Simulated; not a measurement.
# K4N4C3S4, r2SCAN: a self-consistent calculation at fixed positions

Program: an electronic-structure code (development build), plane waves with its own PAW datasets. The cell is a crystal's, with a point defect. It was generated, and needn't be a real material.

## Input

Lengths are in Å, energies in eV and positions fractional. Keys for the starting density, mixing and convergence are left out.

```yaml
crystal:
  lattice:
    - [6.875326, 0.052973, -0.045002]
    - [0.060291, 7.768685, -0.119941]
    - [-0.044833, -0.104988, 6.810008]
  atoms:
    - { symbol: K, position: [0.22694, 0.013968, 0.753604] }
    - { symbol: K, position: [0.782139, 0.507859, 0.252493] }
    - { symbol: K, position: [0.796737, 0.000982, 0.23482] }
    - { symbol: K, position: [0.204028, 0.500357, 0.743851] }
    - { symbol: "N", position: [0.083532, 0.244192, 0.401472] }
    - { symbol: "N", position: [0.932194, 0.245591, 0.901936] }
    - { symbol: "N", position: [0.081116, 0.753594, 0.093563] }
    - { symbol: "N", position: [0.922151, 0.749403, 0.606245] }
    - { symbol: C, position: [0.795378, 0.259047, 0.771829] }
    - { symbol: C, position: [0.211695, 0.751727, 0.217635] }
    - { symbol: C, position: [0.794047, 0.753029, 0.714437] }
    - { symbol: S, position: [0.382854, 0.247923, 0.086773] }
    - { symbol: S, position: [0.604748, 0.24425, 0.586692] }
    - { symbol: S, position: [0.378835, 0.75352, 0.407755] }
    - { symbol: S, position: [0.619258, 0.747353, 0.896271] }
kpoints:
  mp_grid: { grid: [3, 3, 3], shift: [0.5, 0.0, 0.5] }
magnetization:
  spin_polarized: false
scf:
  occupations: { method: gaussian, width: 0.2302 }
  lower_state_search: "off"
hamiltonian:
  pseudopotentials: { kind: paw }
  xc: r2scan
basis:
  ecutwfc: 500
```

## Result

- Free energy: -12085.9671 eV per cell, -805.7311 eV per atom (its zero depends on the PAW datasets)
- Energy extrapolated to zero smearing: -12085.8277 eV per cell
- Valence electrons: 92
- k-points at the start of the run: 14
- Spin: not polarised

Electrons near each atom are the smooth valence density's integral over a sphere (radii in Å: K 1.40, N 1.02, C 1.06, S 1.32). The spheres may overlap, only waves up to 11 Å⁻¹ are summed, and the values aren't ionic charges.

| Atom | Electrons |
|---|---|
| K 1 | 7.82 |
| K 2 | 7.80 |
| K 3 | 7.81 |
| K 4 | 7.81 |
| N 5 | 4.15 |
| N 6 | 5.01 |
| N 7 | 5.18 |
| N 8 | 5.35 |
| C 9 | 4.20 |
| C 10 | 4.52 |
| C 11 | 4.77 |
| S 12 | 4.89 |
| S 13 | 5.31 |
| S 14 | 5.50 |
| S 15 | 5.48 |

Long-wave Fourier components of the smooth valence density, as its integral over the cell times exp(-iG·r), in electrons:

| h k l | d, Å | Re | Im |
|---|---|---|---|
| 0 1 0 | 7.765 | 0.58 | 3.33 |
| 1 0 0 | 6.874 | 11.0 | 2.29 |
| 0 0 1 | 6.807 | 1.00 | 4.01 |
| 0 1 -1 | 5.199 | -2.45 | -0.32 |
| 1 1 0 | 5.186 | 1.36 | 0.43 |
| 1 -1 0 | 5.109 | -1.84 | -1.68 |
| 0 1 1 | 5.043 | 4.44 | -0.90 |
| 1 0 -1 | 4.868 | -5.74 | -0.86 |
| 1 0 1 | 4.806 | 7.44 | 0.38 |
| 1 1 -1 | 4.187 | -1.30 | 5.10 |
| 1 -1 1 | 4.107 | 0.61 | 2.62 |
| 1 1 1 | 4.067 | 0.21 | -5.18 |
| 1 -1 -1 | 4.065 | 2.22 | -1.51 |
| 0 2 0 | 3.883 | -14.2 | -1.96 |

This state isn't known to be the ground state.
